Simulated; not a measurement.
# Cu4Si2Mg2S8, a composed functional +U: a self-consistent calculation at fixed positions

Program: an electronic-structure code (development build), plane waves with its own PAW datasets. The cell is a known structure type with other elements put in, then strained and with its atoms displaced. It was generated, and needn't be a real material.

## Input

Lengths are in Å, energies in eV and positions fractional. Keys for the starting density, mixing and convergence are left out.

```yaml
crystal:
  lattice:
    - [7.709665, -0.064553, 0.235723]
    - [-0.055036, 6.471827, 0.104784]
    - [0.192586, 0.100413, 5.912126]
  atoms:
    - { symbol: Cu, position: [0.236494, 0.191406, 0.502322] }
    - { symbol: Cu, position: [0.253667, 0.809745, 0.000156] }
    - { symbol: Cu, position: [0.740333, 0.183965, 0.478302] }
    - { symbol: Cu, position: [0.773832, 0.831058, 0.968704] }
    - { symbol: Si, position: [0.996121, 0.323693, 0.999741] }
    - { symbol: Si, position: [0.506869, 0.65155, 0.496758] }
    - { symbol: Mg, position: [0.010903, 0.660757, 0.511659] }
    - { symbol: Mg, position: [0.502043, 0.355051, 0.996931] }
    - { symbol: S, position: [0.217032, 0.163775, 0.123486] }
    - { symbol: S, position: [0.279229, 0.859895, 0.615528] }
    - { symbol: S, position: [0.757143, 0.171731, 0.137512] }
    - { symbol: S, position: [0.732873, 0.851977, 0.624673] }
    - { symbol: S, position: [0.996535, 0.326647, 0.676284] }
    - { symbol: S, position: [0.492244, 0.678874, 0.166705] }
    - { symbol: S, position: [0.998568, 0.650355, 0.097486] }
    - { symbol: S, position: [0.505008, 0.368417, 0.616191] }
kpoints:
  mp_grid: { grid: [3, 3, 3], shift: [0.5, 0.5, 0.0] }
magnetization:
  spin_polarized: false
scf:
  occupations: { method: gaussian, width: 0.0253 }
  lower_state_search: "off"
hamiltonian:
  pseudopotentials: { kind: paw }
  xc:
    exchange: { pbe: { weight: 1.0, kappa: 0.518, mu: 0.157 } }
    correlation: { pbe: { weight: 1.0, beta: 0.0373 } }
  hubbard:
    projectors: all-electron-ortho-atomic
    sites: [{ species: Cu, l: d, u_eff: 3.18 }]
basis:
  ecutwfc: 420
```

## Result

- Free energy: -38643.3571 eV per cell, -2415.2098 eV per atom (its zero depends on the PAW datasets)
- Energy extrapolated to zero smearing: -38643.3571 eV per cell
- Valence electrons: 152
- k-points at the start of the run: 14
- Spin: not polarised

Electrons near each atom are the smooth valence density's integral over a sphere (radii in Å: Cu 1.40, Si 1.40, Mg 1.40, S 1.32). The spheres may overlap, only waves up to 11 Å⁻¹ are summed, and the values aren't ionic charges.

| Atom | Electrons |
|---|---|
| Cu 1 | 18.78 |
| Cu 2 | 18.78 |
| Cu 3 | 19.01 |
| Cu 4 | 18.85 |
| Si 5 | 4.28 |
| Si 6 | 4.26 |
| Mg 7 | 9.08 |
| Mg 8 | 9.23 |
| S 9 | 5.50 |
| S 10 | 5.46 |
| S 11 | 5.70 |
| S 12 | 5.57 |
| S 13 | 5.76 |
| S 14 | 5.68 |
| S 15 | 5.56 |
| S 16 | 5.72 |

Eigenvalues of the Hubbard occupation matrices (for one spin):

- Cu 1 3d: 0.98 0.98 0.99 0.99 0.99
- Cu 2 3d: 0.98 0.98 0.98 0.99 0.99
- Cu 3 3d: 0.98 0.98 0.98 0.99 0.99
- Cu 4 3d: 0.98 0.98 0.98 0.99 0.99

Long-wave Fourier components of the smooth valence density, as its integral over the cell times exp(-iG·r), in electrons:

| h k l | d, Å | Re | Im |
|---|---|---|---|
| 1 0 0 | 7.697 | 2.53 | -0.24 |
| 0 1 0 | 6.468 | 15.8 | -0.80 |
| 0 0 1 | 5.901 | 0.04 | 2.18 |
| 1 -1 0 | 4.998 | 0.47 | -5.55 |
| 1 1 0 | 4.907 | 3.99 | 10.6 |
| 1 0 1 | 4.834 | -6.86 | 1.75 |
| 1 0 -1 | 4.546 | -5.26 | -1.79 |
| 0 1 1 | 4.435 | -4.13 | 42.5 |
| 0 1 -1 | 4.287 | 4.33 | 41.8 |
| 1 1 1 | 3.902 | 6.76 | -3.61 |
| 2 0 0 | 3.849 | -43.6 | -0.77 |
| 1 -1 1 | 3.842 | 6.00 | 3.63 |
| 1 -1 -1 | 3.786 | 5.00 | -5.60 |
| 1 1 -1 | 3.656 | 9.48 | 8.65 |

This state isn't known to be the ground state.
